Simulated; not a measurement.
# NiSb, r2SCAN0: a self-consistent calculation at fixed positions

Program: an electronic-structure code (development build), plane waves with its own PAW datasets. The cell is a known structure type with other elements put in, at an estimated volume. It was generated, and needn't be a real material.

## Input

Lengths are in Å, energies in eV and positions fractional. Keys for the starting density, mixing and convergence are left out.

```yaml
crystal:
  lattice:
    - [0.0, 2.8163, 2.8163]
    - [2.8163, 0.0, 2.8163]
    - [2.8163, 2.8163, 0.0]
  atoms:
    - { symbol: Ni, position: [0.0, 0.0, 0.0] }
    - { symbol: Sb, position: [0.25, 0.25, 0.25] }
kpoints:
  mp_grid: { grid: [3, 3, 3], shift: [0, 0, 0] }
magnetization:
  spin_polarized: false
scf:
  occupations: { method: fermi_dirac }
hamiltonian:
  pseudopotentials: { kind: paw }
  xc: r2scan0
basis:
  ecutwfc: 500
```

## Result

The hybrid ran on the mesh above. Its free energy and density were then corrected to a 6×6×6 mesh, by adding the change that an r2SCAN run showed between the two meshes.

- Free energy: -12340.7288 eV per cell, -6170.3644 eV per atom (its zero depends on the PAW datasets)
- Valence electrons: 33
- k-points at the start of the run: 4
- Spin: not polarised

Electrons near each atom are the smooth valence density's integral over a sphere (radii in Å: Ni 1.38, Sb 1.40). The spheres may overlap, only waves up to 11 Å⁻¹ are summed, and the values aren't ionic charges.

| Atom | Electrons |
|---|---|
| Ni 1 | 17.86 |
| Sb 2 | 13.21 |

Long-wave Fourier components of the smooth valence density, as its integral over the cell times exp(-iG·r), in electrons:

| h k l | d, Å | Re | Im |
|---|---|---|---|
| 0 0 1 | 3.252 | 14.2 | -9.38 |
| 0 1 0 | 3.252 | 14.2 | -9.38 |
| 1 0 0 | 3.252 | 14.2 | -9.38 |
| 1 1 1 | 3.252 | 14.2 | 9.38 |
| 0 1 1 | 2.816 | 4.88 | 0.00 |
| 1 0 1 | 2.816 | 4.88 | 0.00 |
| 1 1 0 | 2.816 | 4.88 | 0.00 |
| 0 1 -1 | 1.991 | 16.4 | 0.00 |
| 1 0 -1 | 1.991 | 16.4 | 0.00 |
| 1 1 2 | 1.991 | 16.4 | 0.00 |
| 1 2 1 | 1.991 | 16.4 | 0.00 |
| 1 -1 0 | 1.991 | 16.4 | 0.00 |
| 2 1 1 | 1.991 | 16.4 | 0.00 |
| 0 1 2 | 1.698 | 9.04 | 4.71 |

This state isn't known to be the ground state.
